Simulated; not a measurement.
# CHf, a composed functional: a self-consistent calculation at fixed positions

Program: an electronic-structure code (development build), plane waves with its own PAW datasets. The cell matches entry 9008641 of the Crystallography Open Database, at 1.112 times its volume per atom.

## Input

Lengths are in Å, energies in eV and positions fractional. Keys for the starting density, mixing and convergence are left out.

```yaml
crystal:
  lattice:
    - [0.0, 2.309363, 2.309363]
    - [2.309363, 0.0, 2.309363]
    - [2.309363, 2.309363, 0.0]
  atoms:
    - { symbol: C, position: [0.0, 0.0, 0.0] }
    - { symbol: Hf, position: [0.5, 0.5, 0.5] }
kpoints:
  mp_grid: { grid: [4, 4, 4], shift: [0, 0, 0] }
magnetization:
  spin_polarized: false
scf:
  occupations: { method: gaussian, width: 0.1208 }
hamiltonian:
  pseudopotentials: { kind: paw }
  xc: { exchange: pbe, correlation: pbe, exx: { coeff: 0.408 } }
basis:
  ecutwfc: 420
```

## Result

The hybrid ran on the mesh above. Its free energy and density were then corrected to a 7×7×7 mesh, by adding the change that a PBE run showed between the two meshes.

- Free energy: -15971.2572 eV per cell, -7985.6286 eV per atom (its zero depends on the PAW datasets)
- Valence electrons: 30
- k-points at the start of the run: 8
- Spin: not polarised

Electrons near each atom are the smooth valence density's integral over a sphere (radii in Å: C 1.06, Hf 1.40). The spheres may overlap, only waves up to 11 Å⁻¹ are summed, and the values aren't ionic charges.

| Atom | Electrons |
|---|---|
| C 1 | 4.02 |
| Hf 2 | 24.22 |

Long-wave Fourier components of the smooth valence density, as its integral over the cell times exp(-iG·r), in electrons:

| h k l | d, Å | Re | Im |
|---|---|---|---|
| 0 0 1 | 2.667 | -13.8 | 0.00 |
| 0 1 0 | 2.667 | -13.8 | 0.00 |
| 1 0 0 | 2.667 | -13.8 | 0.00 |
| 1 1 1 | 2.667 | -13.8 | 0.00 |
| 0 1 1 | 2.309 | 15.8 | 0.00 |
| 1 0 1 | 2.309 | 15.8 | 0.00 |
| 1 1 0 | 2.309 | 15.8 | 0.00 |
| 0 1 -1 | 1.633 | 9.71 | 0.00 |
| 1 0 -1 | 1.633 | 9.71 | 0.00 |
| 1 1 2 | 1.633 | 9.71 | 0.00 |
| 1 2 1 | 1.633 | 9.71 | 0.00 |
| 1 -1 0 | 1.633 | 9.71 | 0.00 |
| 2 1 1 | 1.633 | 9.71 | 0.00 |
| 0 1 2 | 1.393 | -6.47 | 0.00 |

This state isn't known to be the ground state.
